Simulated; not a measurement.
# Ni4S4Tl2, r2SCAN: a self-consistent calculation at fixed positions

Program: an electronic-structure code (development build), plane waves with its own PAW datasets. The cell is a crystal's, with a point defect. It was generated, and needn't be a real material.

## Input

Lengths are in Å, energies in eV and positions fractional. Keys for the starting density, mixing and convergence are left out.

```yaml
crystal:
  lattice:
    - [0.022994, 7.611524, -0.057959]
    - [3.840184, 0.011497, -0.009665]
    - [1.942114, 1.957426, -6.416337]
  atoms:
    - { symbol: Ni, position: [0.359423, 0.26602, 0.537672] }
    - { symbol: Ni, position: [0.860764, 0.264388, 0.474237] }
    - { symbol: Ni, position: [0.10908, 0.72874, 0.479027] }
    - { symbol: S, position: [0.657067, 0.79024, 0.50108] }
    - { symbol: S, position: [0.212111, 0.352208, 0.27181] }
    - { symbol: S, position: [0.692588, 0.448801, 0.282781] }
    - { symbol: S, position: [0.295137, 0.724398, 0.722147] }
    - { symbol: Ni, position: [0.794852, 0.587504, 0.703846] }
    - { symbol: Tl, position: [0.988113, 0.037224, 0.041707] }
    - { symbol: Tl, position: [0.490945, 0.063071, 0.979066] }
kpoints:
  mp_grid: { grid: [3, 5, 3], shift: [0.0, 0.5, 0.5] }
magnetization:
  spin_polarized: false
scf:
  occupations: { method: gaussian, width: 0.232 }
  lower_state_search: "off"
hamiltonian:
  pseudopotentials: { kind: paw }
  xc: r2scan
basis:
  ecutwfc: 500
```

## Result

- Free energy: -49919.9636 eV per cell, -4991.9964 eV per atom (its zero depends on the PAW datasets)
- Energy extrapolated to zero smearing: -49919.8561 eV per cell
- Valence electrons: 122
- k-points at the start of the run: 23
- Spin: not polarised

Electrons near each atom are the smooth valence density's integral over a sphere (radii in Å: Ni 1.38, S 1.32, Tl 1.40). The spheres may overlap, only waves up to 11 Å⁻¹ are summed, and the values aren't ionic charges.

| Atom | Electrons |
|---|---|
| Ni 1 | 17.72 |
| Ni 2 | 17.97 |
| Ni 3 | 17.56 |
| S 4 | 5.63 |
| S 5 | 5.34 |
| S 6 | 5.51 |
| S 7 | 5.41 |
| Ni 8 | 17.92 |
| Tl 9 | 11.20 |
| Tl 10 | 11.17 |

Long-wave Fourier components of the smooth valence density, as its integral over the cell times exp(-iG·r), in electrons:

| h k l | d, Å | Re | Im |
|---|---|---|---|
| 1 0 0 | 7.265 | 13.2 | 4.77 |
| 0 0 1 | 6.396 | -40.2 | 8.87 |
| 1 0 1 | 5.722 | -18.6 | -3.94 |
| 1 0 -1 | 4.217 | -4.08 | 8.20 |
| 0 1 1 | 3.683 | 12.3 | -4.53 |
| 0 1 0 | 3.673 | -6.66 | -9.35 |
| 2 0 1 | 3.663 | 9.11 | -21.9 |
| 2 0 0 | 3.632 | -8.44 | 19.5 |
| 1 1 1 | 3.411 | 3.41 | -20.5 |
| 1 -1 0 | 3.391 | -4.79 | -21.5 |
| 1 0 2 | 3.315 | 7.26 | -12.0 |
| 0 0 2 | 3.198 | 35.7 | -7.05 |
| 1 1 0 | 3.175 | -3.30 | 1.50 |
| 1 -1 -1 | 3.172 | -6.25 | 7.65 |

This state isn't known to be the ground state.
